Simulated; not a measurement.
# Br4Cd2, PBE: a self-consistent calculation at fixed positions

Program: an electronic-structure code (development build), plane waves with its own PAW datasets. The cell matches entry 8104257 of the Crystallography Open Database, at 1.018 times its volume per atom.

## Input

Lengths are in Å, energies in eV and positions fractional. Keys for the starting density, mixing and convergence are left out.

```yaml
crystal:
  lattice:
    - [2.004278, 3.471509, 0.0]
    - [-2.004278, 3.471509, 0.0]
    - [0.0, 0.0, 12.635248]
  atoms:
    - { symbol: Br, position: [0.3333, 0.3334, 0.0] }
    - { symbol: Br, position: [0.6666, 0.6667, 0.5] }
    - { symbol: Cd, position: [0.3333, 0.3334, 0.375] }
    - { symbol: Cd, position: [0.6666, 0.6667, 0.875] }
    - { symbol: Br, position: [0.0, 0.0, 0.25] }
    - { symbol: Br, position: [0.0, 0.0, 0.75] }
kpoints:
  mp_grid: { grid: [5, 5, 2], shift: [0.0, 0.0, 0.0] }
magnetization:
  spin_polarized: false
scf:
  occupations: { method: fermi_dirac }
  lower_state_search: "off"
hamiltonian:
  pseudopotentials: { kind: paw }
  xc: pbe
basis:
  ecutwfc: 420
```

## Result

- Free energy: -27646.8591 eV per cell, -4607.8099 eV per atom (its zero depends on the PAW datasets)
- Energy extrapolated to zero smearing: -27646.8591 eV per cell
- Valence electrons: 68
- k-points at the start of the run: 18
- Spin: not polarised

Electrons near each atom are the smooth valence density's integral over a sphere (radii in Å: Br 1.40, Cd 1.40). The spheres may overlap, only waves up to 11 Å⁻¹ are summed, and the values aren't ionic charges.

| Atom | Electrons |
|---|---|
| Br 1 | 6.06 |
| Br 2 | 6.06 |
| Cd 3 | 18.57 |
| Cd 4 | 18.57 |
| Br 5 | 6.06 |
| Br 6 | 6.06 |

Long-wave Fourier components of the smooth valence density, as its integral over the cell times exp(-iG·r), in electrons:

| h k l | d, Å | Re | Im |
|---|---|---|---|
| 0 0 2 | 6.318 | 0.00 | 35.8 |
| 0 1 0 | 3.471 | -11.0 | 0.01 |
| 1 0 0 | 3.471 | -11.0 | -0.01 |
| 1 1 0 | 3.471 | -11.0 | 0.00 |
| 0 1 1 | 3.348 | -17.5 | 11.6 |
| 0 1 -1 | 3.348 | 17.5 | 11.6 |
| 1 0 1 | 3.348 | -17.5 | 11.6 |
| 1 0 -1 | 3.348 | 17.5 | 11.6 |
| 1 1 1 | 3.348 | 17.5 | -11.6 |
| 1 1 -1 | 3.348 | -17.5 | -11.6 |
| 0 0 4 | 3.159 | -15.3 | 0.00 |
| 0 1 2 | 3.042 | -8.80 | -13.5 |
| 0 1 -2 | 3.042 | -8.79 | 13.5 |
| 1 0 2 | 3.042 | -8.79 | -13.5 |

This state isn't known to be the ground state.
